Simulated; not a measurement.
# Dy2Mo2C3, r2SCAN: a self-consistent calculation at fixed positions

Program: an electronic-structure code (development build), plane waves with its own PAW datasets. The cell is a known structure type with other elements put in, then strained and with its atoms displaced. It was generated, and needn't be a real material.

## Input

Lengths are in Å, energies in eV and positions fractional. Keys for the starting density, mixing and convergence are left out.

```yaml
crystal:
  lattice:
    - [0.003145, 3.356195, 0.001415]
    - [5.914927, -1.672538, 0.00049]
    - [2.25095, -0.000116, -5.295509]
  atoms:
    - { symbol: Dy, position: [0.382219, 0.796092, 0.820821] }
    - { symbol: Dy, position: [0.632, 0.155322, 0.166179] }
    - { symbol: Mo, position: [0.206619, 0.339325, 0.683574] }
    - { symbol: Mo, position: [0.817742, 0.682724, 0.334262] }
    - { symbol: C, position: [0.245968, 0.469142, 0.299768] }
    - { symbol: C, position: [0.708018, 0.511189, 0.739812] }
    - { symbol: C, position: [0.041115, 0.025495, 0.016177] }
kpoints:
  mp_grid: { grid: [6, 4, 4], shift: [0.0, 0.0, 0.5] }
magnetization:
  spin_polarized: false
scf:
  occupations: { method: fermi_dirac }
  lower_state_search: standard
hamiltonian:
  pseudopotentials: { kind: paw }
  xc: r2scan
basis:
  ecutwfc: 500
```

## Result

- Free energy: -31917.4456 eV per cell, -4559.6351 eV per atom (its zero depends on the PAW datasets)
- Energy extrapolated to zero smearing: -31917.1778 eV per cell
- Valence electrons: 80
- k-points at the start of the run: 48
- Spin: not polarised

Electrons near each atom are the smooth valence density's integral over a sphere (radii in Å: Dy 1.40, Mo 1.40, C 1.06). The spheres may overlap, only waves up to 11 Å⁻¹ are summed, and the values aren't ionic charges.

| Atom | Electrons |
|---|---|
| Dy 1 | 17.90 |
| Dy 2 | 18.23 |
| Mo 3 | 13.38 |
| Mo 4 | 12.96 |
| C 5 | 3.83 |
| C 6 | 4.10 |
| C 7 | 4.05 |

Long-wave Fourier components of the smooth valence density, as its integral over the cell times exp(-iG·r), in electrons:

| h k l | d, Å | Re | Im |
|---|---|---|---|
| 0 1 0 | 5.446 | 0.08 | 1.96 |
| 0 0 1 | 5.296 | 7.59 | 0.99 |
| 0 1 1 | 4.864 | 6.13 | -7.47 |
| 0 1 -1 | 3.219 | 21.2 | 3.27 |
| 1 0 0 | 3.209 | -11.1 | -0.41 |
| 1 -1 0 | 3.205 | -9.41 | 4.66 |
| 0 2 1 | 2.932 | -27.5 | -7.87 |
| 1 0 1 | 2.895 | 15.0 | -2.30 |
| 1 -1 -1 | 2.895 | -0.36 | 0.13 |
| 0 1 2 | 2.862 | -23.2 | -6.06 |
| 0 2 0 | 2.723 | -15.5 | -3.60 |
| 0 0 2 | 2.648 | -22.2 | 0.31 |
| 1 0 -1 | 2.615 | -28.8 | 2.95 |
| 1 -1 1 | 2.611 | -23.5 | 2.86 |

This state isn't known to be the ground state.
